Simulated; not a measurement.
# Rh3SiTb, r2SCAN: a self-consistent calculation at fixed positions

Program: an electronic-structure code (development build), plane waves with its own PAW datasets. The cell is a known structure type with other elements put in, at an estimated volume. It was generated, and needn't be a real material.

## Input

Lengths are in Å, energies in eV and positions fractional. Keys for the starting density, mixing and convergence are left out.

```yaml
crystal:
  lattice:
    - [4.389047, 0.0, 0.0]
    - [0.0, 4.389047, 0.0]
    - [0.0, 0.0, 4.389047]
  atoms:
    - { symbol: Rh, position: [0.0, 0.5, 0.5] }
    - { symbol: Rh, position: [0.5, 0.0, 0.5] }
    - { symbol: Rh, position: [0.5, 0.5, 0.0] }
    - { symbol: Si, position: [0.5, 0.5, 0.5] }
    - { symbol: Tb, position: [0.0, 0.0, 0.0] }
kpoints:
  mp_grid: { grid: [4, 4, 4], shift: [0.0, 0.0, 0.0] }
magnetization:
  spin_polarized: false
scf:
  occupations: { method: fermi_dirac }
  lower_state_search: "off"
hamiltonian:
  pseudopotentials: { kind: paw }
  xc: r2scan
basis:
  ecutwfc: 500
```

## Result

- Free energy: -29838.8509 eV per cell, -5967.7702 eV per atom (its zero depends on the PAW datasets)
- Energy extrapolated to zero smearing: -29838.7918 eV per cell
- Valence electrons: 74
- k-points at the start of the run: 10
- Spin: not polarised

Electrons near each atom are the smooth valence density's integral over a sphere (radii in Å: Rh 1.40, Si 1.40, Tb 1.40). The spheres may overlap, only waves up to 11 Å⁻¹ are summed, and the values aren't ionic charges.

| Atom | Electrons |
|---|---|
| Rh 1 | 16.54 |
| Rh 2 | 16.54 |
| Rh 3 | 16.54 |
| Si 4 | 5.21 |
| Tb 5 | 16.74 |

Long-wave Fourier components of the smooth valence density, as its integral over the cell times exp(-iG·r), in electrons:

| h k l | d, Å | Re | Im |
|---|---|---|---|
| 0 0 1 | 4.389 | -1.26 | 0.00 |
| 0 1 0 | 4.389 | -1.26 | 0.00 |
| 1 0 0 | 4.389 | -1.26 | 0.00 |
| 0 1 1 | 3.103 | 1.96 | 0.00 |
| 0 1 -1 | 3.103 | 1.96 | 0.00 |
| 1 0 1 | 3.103 | 1.96 | 0.00 |
| 1 0 -1 | 3.103 | 1.96 | 0.00 |
| 1 1 0 | 3.103 | 1.96 | 0.00 |
| 1 -1 0 | 3.103 | 1.96 | 0.00 |
| 1 1 1 | 2.534 | 36.8 | 0.00 |
| 1 1 -1 | 2.534 | 36.8 | 0.00 |
| 1 -1 1 | 2.534 | 36.8 | 0.00 |
| 1 -1 -1 | 2.534 | 36.8 | 0.00 |
| 0 0 2 | 2.195 | 31.8 | 0.00 |

A later search on this cell and these settings reached a state 105 meV per atom lower, so the state above isn't the ground state.
